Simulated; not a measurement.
# BrSmBi2Au4, a composed functional: a self-consistent calculation at fixed positions

Program: an electronic-structure code (development build), plane waves with its own PAW datasets. The cell is a known structure type with other elements put in, at an estimated volume. It was generated, and needn't be a real material.

## Input

Lengths are in Å, energies in eV and positions fractional. Keys for the starting density, mixing and convergence are left out.

```yaml
crystal:
  lattice:
    - [4.27794937, 0.0, 0.0]
    - [0.0, 4.27794937, 0.0]
    - [0.0, 0.0, 10.06331529]
  atoms:
    - { symbol: Br, position: [0.0, 0.0, 0.5] }
    - { symbol: Sm, position: [0.0, 0.0, 0.0] }
    - { symbol: Bi, position: [0.5, 0.5, 0.7256] }
    - { symbol: Bi, position: [0.5, 0.5, 0.2744] }
    - { symbol: Au, position: [0.5, 0.0, 0.841] }
    - { symbol: Au, position: [0.0, 0.5, 0.841] }
    - { symbol: Au, position: [0.5, 0.0, 0.159] }
    - { symbol: Au, position: [0.0, 0.5, 0.159] }
kpoints:
  mp_grid: { grid: [4, 4, 2], shift: [0.0, 0.0, 0.0] }
magnetization:
  spin_polarized: false
scf:
  occupations: { method: fermi_dirac, width: 0.1478 }
  lower_state_search: "off"
hamiltonian:
  pseudopotentials: { kind: paw }
  xc: { exchange: rpw86, correlation: lda }
basis:
  ecutwfc: 420
```

## Result

- Free energy: -89669.2106 eV per cell, -11208.6513 eV per atom (its zero depends on the PAW datasets)
- Energy extrapolated to zero smearing: -89668.7334 eV per cell
- Valence electrons: 129
- k-points at the start of the run: 12
- Spin: not polarised

Electrons near each atom are the smooth valence density's integral over a sphere (radii in Å: Br 1.40, Sm 1.40, Bi 1.40, Au 1.40). The spheres may overlap, only waves up to 11 Å⁻¹ are summed, and the values aren't ionic charges.

| Atom | Electrons |
|---|---|
| Br 1 | 6.05 |
| Sm 2 | 14.36 |
| Bi 3 | 13.44 |
| Bi 4 | 13.44 |
| Au 5 | 18.42 |
| Au 6 | 18.42 |
| Au 7 | 18.42 |
| Au 8 | 18.42 |

Long-wave Fourier components of the smooth valence density, as its integral over the cell times exp(-iG·r), in electrons:

| h k l | d, Å | Re | Im |
|---|---|---|---|
| 0 0 1 | 10.063 | 43.2 | 0.00 |
| 0 0 2 | 5.032 | -30.3 | 0.00 |
| 0 1 0 | 4.278 | -5.03 | 0.00 |
| 1 0 0 | 4.278 | -5.03 | 0.00 |
| 0 1 1 | 3.937 | 9.61 | 0.00 |
| 0 1 -1 | 3.937 | 9.61 | 0.00 |
| 1 0 1 | 3.937 | 9.61 | 0.00 |
| 1 0 -1 | 3.937 | 9.61 | 0.00 |
| 0 0 3 | 3.354 | -36.8 | 0.00 |
| 0 1 2 | 3.259 | 29.2 | 0.00 |
| 0 1 -2 | 3.259 | 29.2 | 0.00 |
| 1 0 2 | 3.259 | 29.2 | 0.00 |
| 1 0 -2 | 3.259 | 29.2 | 0.00 |
| 1 1 0 | 3.025 | -19.6 | 0.00 |

A later search on this cell and these settings reached a state 1.1 meV per atom lower, so the state above isn't the ground state.
